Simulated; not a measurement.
# LaFeGe3, PBE: a self-consistent calculation at fixed positions

Program: an electronic-structure code (development build), plane waves with its own PAW datasets. The cell matches entry 2204979 of the Crystallography Open Database, at 1.000 times its volume per atom.

## Input

Lengths are in Å, energies in eV and positions fractional. Keys for the starting density, mixing and convergence are left out.

```yaml
crystal:
  lattice:
    - [0.0, 4.366421, 0.0]
    - [4.366421, 0.0, 0.0]
    - [2.183211, 2.183211, -4.986781]
  atoms:
    - { symbol: La, position: [0.0, 0.0, 0.0] }
    - { symbol: Fe, position: [0.6636, 0.6636, 0.6728] }
    - { symbol: Ge, position: [0.43307, 0.43307, 0.13386] }
    - { symbol: Ge, position: [0.75686, 0.25686, 0.48628] }
    - { symbol: Ge, position: [0.25686, 0.75686, 0.48628] }
kpoints:
  mp_grid: { grid: [5, 5, 4], shift: [0.0, 0.0, 0.5] }
magnetization:
  spin_polarized: false
scf:
  occupations: { method: fermi_dirac }
  lower_state_search: "off"
hamiltonian:
  pseudopotentials: { kind: paw }
  xc: pbe
basis:
  ecutwfc: 420
```

## Result

- Free energy: -23618.2195 eV per cell, -4723.6439 eV per atom (its zero depends on the PAW datasets)
- Energy extrapolated to zero smearing: -23618.1764 eV per cell
- Valence electrons: 69
- k-points at the start of the run: 30
- Spin: not polarised

Electrons near each atom are the smooth valence density's integral over a sphere (radii in Å: La 1.40, Fe 1.40, Ge 1.40). The spheres may overlap, only waves up to 11 Å⁻¹ are summed, and the values aren't ionic charges.

| Atom | Electrons |
|---|---|
| La 1 | 8.29 |
| Fe 2 | 16.08 |
| Ge 3 | 13.01 |
| Ge 4 | 13.01 |
| Ge 5 | 13.01 |

Long-wave Fourier components of the smooth valence density, as its integral over the cell times exp(-iG·r), in electrons:

| h k l | d, Å | Re | Im |
|---|---|---|---|
| 0 0 1 | 4.987 | -15.1 | 1.47 |
| 0 1 0 | 4.000 | -11.0 | 6.80 |
| 0 1 1 | 4.000 | -11.0 | -6.80 |
| 1 0 0 | 4.000 | -11.0 | 6.80 |
| 1 0 1 | 4.000 | -11.0 | -6.80 |
| 1 1 1 | 3.087 | 6.01 | 0.00 |
| 1 -1 0 | 3.087 | 6.01 | 0.00 |
| 0 1 2 | 2.645 | 10.9 | 7.93 |
| 0 1 -1 | 2.645 | 10.9 | -7.93 |
| 1 0 2 | 2.645 | 10.9 | 7.93 |
| 1 0 -1 | 2.645 | 10.9 | -7.93 |
| 1 1 0 | 2.625 | 21.8 | -4.20 |
| 1 1 2 | 2.625 | 21.8 | 4.20 |
| 1 -1 1 | 2.625 | 21.8 | 4.20 |

This state isn't known to be the ground state.
